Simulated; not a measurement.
# CrH3Tm, PBE: a self-consistent calculation at fixed positions

Program: an electronic-structure code (development build), plane waves with its own PAW datasets. The cell is a known structure type with other elements put in, at an estimated volume. It was generated, and needn't be a real material.

## Input

Lengths are in Å, energies in eV and positions fractional. Keys for the starting density, mixing and convergence are left out.

```yaml
crystal:
  lattice:
    - [3.61538939, 0.0, 0.0]
    - [0.0, 3.61538939, 0.0]
    - [0.0, 0.0, 3.61538939]
  atoms:
    - { symbol: Cr, position: [0.0, 0.0, 0.0] }
    - { symbol: H, position: [0.5, 0.0, 0.0] }
    - { symbol: H, position: [0.0, 0.5, 0.0] }
    - { symbol: H, position: [0.0, 0.0, 0.5] }
    - { symbol: Tm, position: [0.5, 0.5, 0.5] }
kpoints:
  mp_grid: { grid: [5, 5, 5], shift: [0.5, 0.5, 0.5] }
magnetization:
  spin_polarized: true
scf:
  occupations: { method: fermi_dirac }
hamiltonian:
  pseudopotentials: { kind: paw }
  xc: pbe
basis:
  ecutwfc: 420
```

## Result

- Free energy: -16338.1358 eV per cell, -3267.6272 eV per atom (its zero depends on the PAW datasets)
- Energy extrapolated to zero smearing: -16338.0084 eV per cell
- Valence electrons: 40
- k-points at the start of the run: 63 (the crystal's symmetry wasn't imposed)
- Spin: collinear
- Total spin moment of the cell: about 3.1 μB

Electrons near each atom are the smooth valence density's integral over a sphere (radii in Å: Cr 1.40, H 0.66, Tm 1.40). The spheres may overlap, only waves up to 11 Å⁻¹ are summed, and the values aren't ionic charges. The spin moments are the program's own, from other spheres that don't overlap.

| Atom | Electrons | Spin moment, μB |
|---|---|---|
| Cr 1 | 13.76 | 1.42 |
| H 2 | 0.68 | 0.00 |
| H 3 | 0.68 | 0.00 |
| H 4 | 0.68 | 0.00 |
| Tm 5 | 20.88 | 1.32 |

Long-wave Fourier components of the smooth valence density, as its integral over the cell times exp(-iG·r), in electrons:

| h k l | d, Å | Re | Im |
|---|---|---|---|
| 0 0 1 | 3.615 | -6.07 | 0.00 |
| 0 1 0 | 3.615 | -6.07 | 0.00 |
| 1 0 0 | 3.615 | -6.07 | 0.00 |
| 0 1 1 | 2.557 | 22.0 | 0.00 |
| 0 1 -1 | 2.557 | 22.0 | 0.00 |
| 1 0 1 | 2.557 | 22.0 | 0.00 |
| 1 0 -1 | 2.557 | 22.0 | 0.00 |
| 1 1 0 | 2.557 | 22.0 | 0.00 |
| 1 -1 0 | 2.557 | 22.0 | 0.00 |
| 1 1 1 | 2.087 | -6.60 | 0.00 |
| 1 1 -1 | 2.087 | -6.60 | 0.00 |
| 1 -1 1 | 2.087 | -6.60 | 0.00 |
| 1 -1 -1 | 2.087 | -6.60 | 0.00 |
| 0 0 2 | 1.808 | 17.4 | 0.00 |

This state isn't known to be the ground state. An open f shell has many self-consistent states, and a run often ends in a higher one.
